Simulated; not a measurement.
# Tb4Mo2Si4C2, r2SCAN: a self-consistent calculation at fixed positions

Program: an electronic-structure code (development build), plane waves with its own PAW datasets. The cell is a known structure type with other elements put in, at an estimated volume. It was generated, and needn't be a real material.

## Input

Lengths are in Å, energies in eV and positions fractional. Keys for the starting density, mixing and convergence are left out.

```yaml
crystal:
  lattice:
    - [6.988124, 0.0, 0.0]
    - [0.0, 6.988124, 0.0]
    - [0.0, 0.0, 4.217701]
  atoms:
    - { symbol: Tb, position: [0.17653, 0.67653, 0.5] }
    - { symbol: Tb, position: [0.32347, 0.17653, 0.5] }
    - { symbol: Tb, position: [0.82347, 0.32347, 0.5] }
    - { symbol: Tb, position: [0.67653, 0.82347, 0.5] }
    - { symbol: Mo, position: [0.0, 0.0, 0.0] }
    - { symbol: Mo, position: [0.5, 0.5, 0.0] }
    - { symbol: Si, position: [0.62546, 0.12546, 0.0] }
    - { symbol: Si, position: [0.87454, 0.62546, 0.0] }
    - { symbol: Si, position: [0.37454, 0.87454, 0.0] }
    - { symbol: Si, position: [0.12546, 0.37454, 0.0] }
    - { symbol: C, position: [0.0, 0.0, 0.5] }
    - { symbol: C, position: [0.5, 0.5, 0.5] }
kpoints:
  mp_grid: { grid: [3, 3, 4], shift: [0.5, 0.5, 0.5] }
magnetization:
  spin_polarized: false
scf:
  occupations: { method: fermi_dirac }
  lower_state_search: standard
hamiltonian:
  pseudopotentials: { kind: paw }
  xc: r2scan
basis:
  ecutwfc: 500
```

## Result

- Free energy: -52807.7818 eV per cell, -4400.6485 eV per atom (its zero depends on the PAW datasets)
- Energy extrapolated to zero smearing: -52807.6695 eV per cell
- Valence electrons: 128
- k-points at the start of the run: 18 (the crystal's symmetry wasn't imposed)
- Spin: not polarised

Electrons near each atom are the smooth valence density's integral over a sphere (radii in Å: Tb 1.40, Mo 1.40, Si 1.40, C 1.06). The spheres may overlap, only waves up to 11 Å⁻¹ are summed, and the values aren't ionic charges.

| Atom | Electrons |
|---|---|
| Tb 1 | 16.91 |
| Tb 2 | 16.91 |
| Tb 3 | 16.91 |
| Tb 4 | 16.91 |
| Mo 5 | 12.72 |
| Mo 6 | 12.72 |
| Si 7 | 3.48 |
| Si 8 | 3.48 |
| Si 9 | 3.48 |
| Si 10 | 3.48 |
| C 11 | 3.78 |
| C 12 | 3.78 |

Long-wave Fourier components of the smooth valence density, as its integral over the cell times exp(-iG·r), in electrons:

| h k l | d, Å | Re | Im |
|---|---|---|---|
| 1 1 0 | 4.941 | 11.5 | 0.00 |
| 1 -1 0 | 4.941 | 11.5 | 0.00 |
| 0 0 1 | 4.218 | -34.7 | -0.06 |
| 0 2 0 | 3.494 | -7.93 | 0.00 |
| 2 0 0 | 3.494 | -7.93 | 0.00 |
| 1 1 1 | 3.208 | 18.4 | 0.00 |
| 1 1 -1 | 3.208 | 18.4 | 0.00 |
| 1 -1 1 | 3.208 | 18.4 | 0.00 |
| 1 -1 -1 | 3.208 | 18.4 | 0.00 |
| 1 2 0 | 3.125 | -30.5 | 0.00 |
| 1 -2 0 | 3.125 | 30.5 | 0.00 |
| 2 1 0 | 3.125 | 30.5 | 0.00 |
| 2 -1 0 | 3.125 | -30.5 | 0.00 |
| 0 2 1 | 2.691 | 34.8 | 0.00 |

This state isn't known to be the ground state.
